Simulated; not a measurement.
# Li, PBE: a self-consistent calculation at fixed positions

Program: an electronic-structure code (development build), plane waves with its own PAW datasets. The system is an isolated atom, molecule or cluster in a periodic box.

## Input

Lengths are in Å, energies in eV and positions fractional. Keys for the starting density, mixing and convergence are left out.

```yaml
crystal:
  lattice:
    - [5.368408, 0.0, 0.0]
    - [0.0, 5.385728, 0.0]
    - [0.0, 0.0, 5.476065]
  atoms:
    - { symbol: Li, position: [0.347212, 0.528023, 0.408877] }
kpoints:
  mp_grid: { grid: [1, 1, 1], shift: [0.0, 0.0, 0.0] }
magnetization:
  spin_polarized: false
scf:
  occupations: { method: fermi_dirac }
  lower_state_search: "off"
hamiltonian:
  pseudopotentials: { kind: paw }
  xc: pbe
basis:
  ecutwfc: 420
```

## Result

- Free energy: -204.0014 eV per cell, -204.0014 eV per atom (its zero depends on the PAW datasets)
- Energy extrapolated to zero smearing: -203.9321 eV per cell
- Valence electrons: 3
- k-points at the start of the run: 1
- Spin: not polarised

Electrons near each atom are the smooth valence density's integral over a sphere (radii in Å: Li 1.40). The spheres may overlap, only waves up to 11 Å⁻¹ are summed, and the values aren't ionic charges.

| Atom | Electrons |
|---|---|
| Li 1 | 2.13 |

Long-wave Fourier components of the smooth valence density, as its integral over the cell times exp(-iG·r), in electrons:

| h k l | d, Å | Re | Im |
|---|---|---|---|
| 0 0 1 | 5.476 | -1.80 | -1.16 |
| 0 1 0 | 5.386 | -2.09 | 0.37 |
| 1 0 0 | 5.368 | -1.21 | -1.73 |
| 0 1 1 | 3.840 | 1.75 | 0.73 |
| 0 1 -1 | 3.840 | 1.39 | -1.29 |
| 1 0 1 | 3.833 | 0.07 | 1.90 |
| 1 0 -1 | 3.833 | 1.76 | 0.72 |
| 1 1 0 | 3.802 | 1.34 | 1.34 |
| 1 -1 0 | 3.802 | 0.80 | 1.72 |
| 1 1 1 | 3.123 | -0.38 | -1.75 |
| 1 1 -1 | 3.123 | -1.75 | -0.38 |
| 1 -1 1 | 3.123 | 0.24 | -1.77 |
| 1 -1 -1 | 3.123 | -1.51 | -0.95 |
| 0 0 2 | 2.738 | 0.71 | 1.57 |

This state isn't known to be the ground state.
